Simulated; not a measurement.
# PrS, a composed functional: a self-consistent calculation at fixed positions

Program: an electronic-structure code (development build), plane waves with its own PAW datasets. The cell matches entry 1539494 of the Crystallography Open Database, at 1.006 times its volume per atom.

## Input

Lengths are in Å, energies in eV and positions fractional. Keys for the starting density, mixing and convergence are left out.

```yaml
crystal:
  lattice:
    - [0.0, 2.88693, 2.88693]
    - [2.88693, 0.0, 2.88693]
    - [2.88693, 2.88693, 0.0]
  atoms:
    - { symbol: Pr, position: [0.0, 0.0, 0.0], spin: 2.0 }
    - { symbol: S, position: [0.5, 0.5, 0.5] }
kpoints:
  mp_grid: { grid: [5, 5, 5], shift: [0, 0, 0] }
magnetization:
  spin_polarized: true
scf:
  occupations: { method: cold, width: 0.0223 }
hamiltonian:
  pseudopotentials: { kind: paw }
  xc: { exchange: pbe, correlation: pbe, exx: { coeff: 0.257 } }
basis:
  ecutwfc: 420
```

## Result

- Free energy: -7843.8026 eV per cell, -3921.9013 eV per atom (its zero depends on the PAW datasets)
- Energy extrapolated to zero smearing: -7843.8025 eV per cell
- Valence electrons: 19
- k-points at the start of the run: 10
- Spin: collinear
- Total spin moment of the cell: about 2.2 μB

Electrons near each atom are the smooth valence density's integral over a sphere (radii in Å: Pr 1.40, S 1.32). The spheres may overlap, only waves up to 11 Å⁻¹ are summed, and the values aren't ionic charges. The spin moments are the program's own, from other spheres that don't overlap.

| Atom | Electrons | Spin moment, μB |
|---|---|---|
| Pr 1 | 10.39 | 2.06 |
| S 2 | 5.48 | 0.00 |

Long-wave Fourier components of the smooth valence density, as its integral over the cell times exp(-iG·r), in electrons:

| h k l | d, Å | Re | Im |
|---|---|---|---|
| 0 0 1 | 3.333 | 3.25 | 0.00 |
| 0 1 0 | 3.333 | 3.25 | 0.00 |
| 1 0 0 | 3.333 | 3.24 | 0.00 |
| 1 1 1 | 3.333 | 3.24 | 0.00 |
| 0 1 1 | 2.887 | 7.73 | 0.00 |
| 1 0 1 | 2.887 | 7.74 | 0.00 |
| 1 1 0 | 2.887 | 7.74 | 0.00 |
| 0 1 -1 | 2.041 | 3.50 | 0.00 |
| 1 0 -1 | 2.041 | 3.42 | 0.00 |
| 1 1 2 | 2.041 | 3.42 | 0.00 |
| 1 2 1 | 2.041 | 3.42 | 0.00 |
| 1 -1 0 | 2.041 | 3.42 | 0.00 |
| 2 1 1 | 2.041 | 3.45 | 0.00 |
| 0 1 2 | 1.741 | 1.16 | 0.00 |

A later search on this cell and these settings reached a lower state, so the state above isn't the ground state. An open f shell has many self-consistent states, and a run often ends in a higher one.
